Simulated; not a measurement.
# Rh3Ta, a composed functional: a self-consistent calculation at fixed positions

Program: an electronic-structure code (development build), plane waves with its own PAW datasets. The cell is a known structure type with other elements put in, at an estimated volume. It was generated, and needn't be a real material.

## Input

Lengths are in Å, energies in eV and positions fractional. Keys for the starting density, mixing and convergence are left out.

```yaml
crystal:
  lattice:
    - [3.831986, 0.0, 0.0]
    - [0.0, 3.831986, 0.0]
    - [0.0, 0.0, 3.831986]
  atoms:
    - { symbol: Rh, position: [0.0, 0.5, 0.5] }
    - { symbol: Rh, position: [0.5, 0.0, 0.5] }
    - { symbol: Rh, position: [0.5, 0.5, 0.0] }
    - { symbol: Ta, position: [0.0, 0.0, 0.0] }
kpoints:
  mp_grid: { grid: [5, 5, 5], shift: [0.5, 0.5, 0.5] }
magnetization:
  spin_polarized: false
scf:
  occupations: { method: fermi_dirac, width: 0.0435 }
  lower_state_search: "off"
hamiltonian:
  pseudopotentials: { kind: paw }
  xc: { exchange: { pbe: 0.52, rpbe: 0.48 }, correlation: vwn5 }
basis:
  ecutwfc: 420
```

## Result

- Free energy: -29397.2674 eV per cell, -7349.3169 eV per atom (its zero depends on the PAW datasets)
- Energy extrapolated to zero smearing: -29397.2601 eV per cell
- Valence electrons: 64
- k-points at the start of the run: 10
- Spin: not polarised

Electrons near each atom are the smooth valence density's integral over a sphere (radii in Å: Rh 1.40, Ta 1.40). The spheres may overlap, only waves up to 11 Å⁻¹ are summed, and the values aren't ionic charges.

| Atom | Electrons |
|---|---|
| Rh 1 | 16.64 |
| Rh 2 | 16.64 |
| Rh 3 | 16.64 |
| Ta 4 | 11.41 |

Long-wave Fourier components of the smooth valence density, as its integral over the cell times exp(-iG·r), in electrons:

| h k l | d, Å | Re | Im |
|---|---|---|---|
| 0 0 1 | 3.832 | -4.38 | 0.00 |
| 0 1 0 | 3.832 | -4.38 | 0.00 |
| 1 0 0 | 3.832 | -4.38 | 0.00 |
| 0 1 1 | 2.710 | -4.04 | 0.00 |
| 0 1 -1 | 2.710 | -4.04 | 0.00 |
| 1 0 1 | 2.710 | -4.04 | 0.00 |
| 1 0 -1 | 2.710 | -4.04 | 0.00 |
| 1 1 0 | 2.710 | -4.04 | 0.00 |
| 1 -1 0 | 2.710 | -4.04 | 0.00 |
| 1 1 1 | 2.212 | 27.3 | 0.00 |
| 1 1 -1 | 2.212 | 27.3 | 0.00 |
| 1 -1 1 | 2.212 | 27.3 | 0.00 |
| 1 -1 -1 | 2.212 | 27.3 | 0.00 |
| 0 0 2 | 1.916 | 21.8 | 0.00 |

This state isn't known to be the ground state.
